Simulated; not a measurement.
# Nb, PBE: a self-consistent calculation at fixed positions

Program: an electronic-structure code (development build), plane waves with its own PAW datasets. The cell is a known structure type with other elements put in, then strained and with its atoms displaced. It was generated, and needn't be a real material.

## Input

Lengths are in Å, energies in eV and positions fractional. Keys for the starting density, mixing and convergence are left out.

```yaml
crystal:
  lattice:
    - [-1.712671, 1.705623, 1.476777]
    - [1.650861, -1.709568, 1.406634]
    - [1.713577, 1.710474, -1.481559]
  atoms:
    - { symbol: Nb, position: [0.031962, 0.011287, 0.020111] }
kpoints:
  mp_grid: { grid: [8, 8, 7], shift: [0.0, 0.5, 0.0] }
magnetization:
  spin_polarized: false
scf:
  occupations: { method: fermi_dirac }
  lower_state_search: "off"
hamiltonian:
  pseudopotentials: { kind: paw }
  xc: pbe
basis:
  ecutwfc: 420
```

## Result

- Free energy: -4552.0969 eV per cell, -4552.0969 eV per atom (its zero depends on the PAW datasets)
- Energy extrapolated to zero smearing: -4552.0795 eV per cell
- Valence electrons: 13
- k-points at the start of the run: 224
- Spin: not polarised

Electrons near each atom are the smooth valence density's integral over a sphere (radii in Å: Nb 1.40). The spheres may overlap, only waves up to 11 Å⁻¹ are summed, and the values aren't ionic charges.

| Atom | Electrons |
|---|---|
| Nb 1 | 11.72 |

Long-wave Fourier components of the smooth valence density, as its integral over the cell times exp(-iG·r), in electrons:

| h k l | d, Å | Re | Im |
|---|---|---|---|
| 0 0 1 | 2.397 | 5.03 | -0.64 |
| 1 -1 0 | 2.396 | 5.01 | -0.65 |
| 1 0 -1 | 2.237 | 4.52 | -0.34 |
| 0 1 -1 | 2.205 | 4.40 | 0.24 |
| 1 0 0 | 2.200 | 4.31 | -0.88 |
| 0 1 0 | 2.142 | 4.17 | -0.30 |
| 1 -1 1 | 1.708 | 2.53 | -0.66 |
| 1 -1 -1 | 1.681 | 2.51 | -0.01 |
| 1 1 -1 | 1.441 | 1.54 | -0.23 |
| 1 0 -2 | 1.359 | 1.26 | 0.07 |
| 0 1 -2 | 1.359 | 1.22 | 0.22 |
| 2 -1 -1 | 1.357 | 1.22 | -0.25 |
| 2 -1 0 | 1.356 | 1.17 | -0.40 |
| 1 -2 1 | 1.337 | 1.16 | -0.22 |

This state isn't known to be the ground state.
